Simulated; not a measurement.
# Tm2Te2, PBE: a self-consistent calculation at fixed positions

Program: an electronic-structure code (development build), plane waves with its own PAW datasets. The cell matches entry 1540816 of the Crystallography Open Database, at 1.025 times its volume per atom.

## Input

Lengths are in Å, energies in eV and positions fractional. Keys for the starting density, mixing and convergence are left out.

```yaml
crystal:
  lattice:
    - [3.20352797, 3.20352797, 6.40705593]
    - [-3.20352797, 3.20352797, 0.0]
    - [3.20352797, 3.20352797, 0.0]
  atoms:
    - { symbol: Tm, position: [0.0, 0.5, 0.5] }
    - { symbol: Tm, position: [0.5, 0.0, 0.5] }
    - { symbol: Te, position: [0.0, 0.0, 0.0] }
    - { symbol: Te, position: [0.5, 0.5, 0.0] }
kpoints:
  mp_grid: { grid: [3, 4, 5], shift: [0.0, 0.0, 0.5] }
magnetization:
  spin_polarized: true
scf:
  occupations: { method: methfessel_paxton, width: 0.2111 }
hamiltonian:
  pseudopotentials: { kind: paw }
  xc: pbe
basis:
  ecutwfc: 420
```

## Result

- Free energy: -39789.1217 eV per cell, -9947.2804 eV per atom (its zero depends on the PAW datasets)
- Energy extrapolated to zero smearing: -39789.0876 eV per cell
- Valence electrons: 78
- k-points at the start of the run: 24
- Spin: collinear
- Total spin moment of the cell: about 2.2 μB

Electrons near each atom are the smooth valence density's integral over a sphere (radii in Å: Tm 1.40, Te 1.40). The spheres may overlap, only waves up to 11 Å⁻¹ are summed, and the values aren't ionic charges. The spin moments are the program's own, from other spheres that don't overlap.

| Atom | Electrons | Spin moment, μB |
|---|---|---|
| Tm 1 | 20.78 | 1.15 |
| Tm 2 | 20.78 | 1.15 |
| Te 3 | 14.26 | 0.00 |
| Te 4 | 14.26 | 0.00 |

Long-wave Fourier components of the smooth valence density, as its integral over the cell times exp(-iG·r), in electrons:

| h k l | d, Å | Re | Im |
|---|---|---|---|
| 0 0 1 | 3.699 | -12.8 | 0.00 |
| 1 1 0 | 3.699 | -12.8 | 0.00 |
| 1 -1 0 | 3.699 | -12.8 | 0.00 |
| 2 0 1 | 3.699 | -12.8 | 0.00 |
| 1 1 1 | 3.204 | 52.6 | 0.00 |
| 1 -1 1 | 3.204 | 52.6 | 0.00 |
| 2 0 0 | 3.204 | 52.6 | 0.00 |
| 0 2 0 | 2.265 | 40.2 | 0.00 |
| 2 0 2 | 2.265 | 40.2 | 0.00 |
| 1 1 -1 | 2.265 | 40.2 | 0.00 |
| 1 -1 -1 | 2.265 | 40.2 | 0.00 |
| 3 1 1 | 2.265 | 40.2 | 0.00 |
| 3 -1 1 | 2.265 | 40.2 | 0.00 |
| 0 2 1 | 1.932 | -11.4 | 0.00 |

This state isn't known to be the ground state. An open f shell has many self-consistent states, and a run often ends in a higher one.
